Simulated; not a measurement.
# Cu4S8Tm4, PBE: a self-consistent calculation at fixed positions

Program: an electronic-structure code (development build), plane waves with its own PAW datasets. The cell is strained, with displaced atoms. It was generated, and needn't be a real material.

## Input

Lengths are in Å, energies in eV and positions fractional. Keys for the starting density, mixing and convergence are left out.

```yaml
crystal:
  lattice:
    - [13.626074, -0.119911, 0.148748]
    - [-0.035618, 3.985791, -0.044282]
    - [0.070161, -0.070317, 6.403377]
  atoms:
    - { symbol: Cu, position: [0.441756, 0.241923, 0.388265] }
    - { symbol: Cu, position: [0.051861, 0.75668, 0.887348] }
    - { symbol: Cu, position: [0.948978, 0.231931, 0.106746] }
    - { symbol: Cu, position: [0.555861, 0.735686, 0.601598] }
    - { symbol: S, position: [0.461785, 0.243427, 0.765964] }
    - { symbol: S, position: [0.039063, 0.756171, 0.265797] }
    - { symbol: S, position: [0.959337, 0.261734, 0.743904] }
    - { symbol: S, position: [0.538162, 0.746196, 0.245809] }
    - { symbol: S, position: [0.291217, 0.269157, 0.231137] }
    - { symbol: S, position: [0.211553, 0.749384, 0.727321] }
    - { symbol: S, position: [0.794113, 0.250759, 0.265184] }
    - { symbol: S, position: [0.708388, 0.749366, 0.773708] }
    - { symbol: Tm, position: [0.134561, 0.231817, 0.493442] }
    - { symbol: Tm, position: [0.37163, 0.729707, 0.990914] }
    - { symbol: Tm, position: [0.637409, 0.277819, 0.006944] }
    - { symbol: Tm, position: [0.865546, 0.750249, 0.504763] }
  symmetry: { detect: false, time_reversal: true }
kpoints:
  mp_grid: { grid: [2, 5, 3], shift: [0.5, 0.0, 0.5] }
magnetization:
  spin_polarized: true
scf:
  occupations: { method: fermi_dirac }
  lower_state_search: "off"
hamiltonian:
  pseudopotentials: { kind: paw }
  xc: pbe
basis:
  ecutwfc: 420
```

## Result

- Free energy: -85383.1327 eV per cell, -5336.4458 eV per atom (its zero depends on the PAW datasets)
- Energy extrapolated to zero smearing: -85382.6859 eV per cell
- Valence electrons: 216
- k-points at the start of the run: 15
- Spin: collinear

Electrons near each atom are the smooth valence density's integral over a sphere (radii in Å: Cu 1.40, S 1.32, Tm 1.40). The spheres may overlap, only waves up to 11 Å⁻¹ are summed, and the values aren't ionic charges. The spin moments are the program's own, from other spheres that don't overlap.

| Atom | Electrons | Spin moment, μB |
|---|---|---|
| Cu 1 | 18.40 | 0.01 |
| Cu 2 | 18.39 | -0.01 |
| Cu 3 | 18.46 | 0.01 |
| Cu 4 | 18.42 | 0.00 |
| S 5 | 5.41 | 0.01 |
| S 6 | 5.40 | 0.00 |
| S 7 | 5.39 | 0.01 |
| S 8 | 5.42 | 0.00 |
| S 9 | 5.40 | 0.02 |
| S 10 | 5.35 | -0.02 |
| S 11 | 5.39 | 0.02 |
| S 12 | 5.42 | -0.01 |
| Tm 13 | 20.78 | -1.57 |
| Tm 14 | 20.77 | 1.57 |
| Tm 15 | 20.79 | -1.56 |
| Tm 16 | 20.77 | 1.56 |

Long-wave Fourier components of the smooth valence density, as the integral over the cell of the density times exp(-iG·r), in electrons:

| h k l | d, Å | Re | Im |
|---|---|---|---|
| 1 0 0 | 13.622 | 0.08 | 0.48 |
| 2 0 0 | 6.811 | 46.4 | 0.89 |
| 0 0 1 | 6.401 | -0.34 | -0.38 |
| 1 0 1 | 5.842 | -4.67 | 1.84 |
| 1 0 -1 | 5.746 | -4.17 | 0.46 |
| 2 0 1 | 4.715 | 25.4 | 0.58 |
| 2 0 -1 | 4.615 | -22.4 | 0.89 |
| 3 0 0 | 4.541 | 2.07 | -2.62 |
| 0 1 0 | 3.985 | -2.05 | 0.34 |
| 1 -1 0 | 3.842 | 9.27 | -1.56 |
| 1 1 0 | 3.807 | 6.35 | -3.21 |
| 3 0 1 | 3.742 | 82.2 | -2.15 |
| 3 0 -1 | 3.666 | 82.6 | -3.37 |
| 2 -1 0 | 3.466 | 17.3 | -1.40 |

This state isn't known to be the ground state. An open f shell has many self-consistent states, and a run often ends in a higher one.
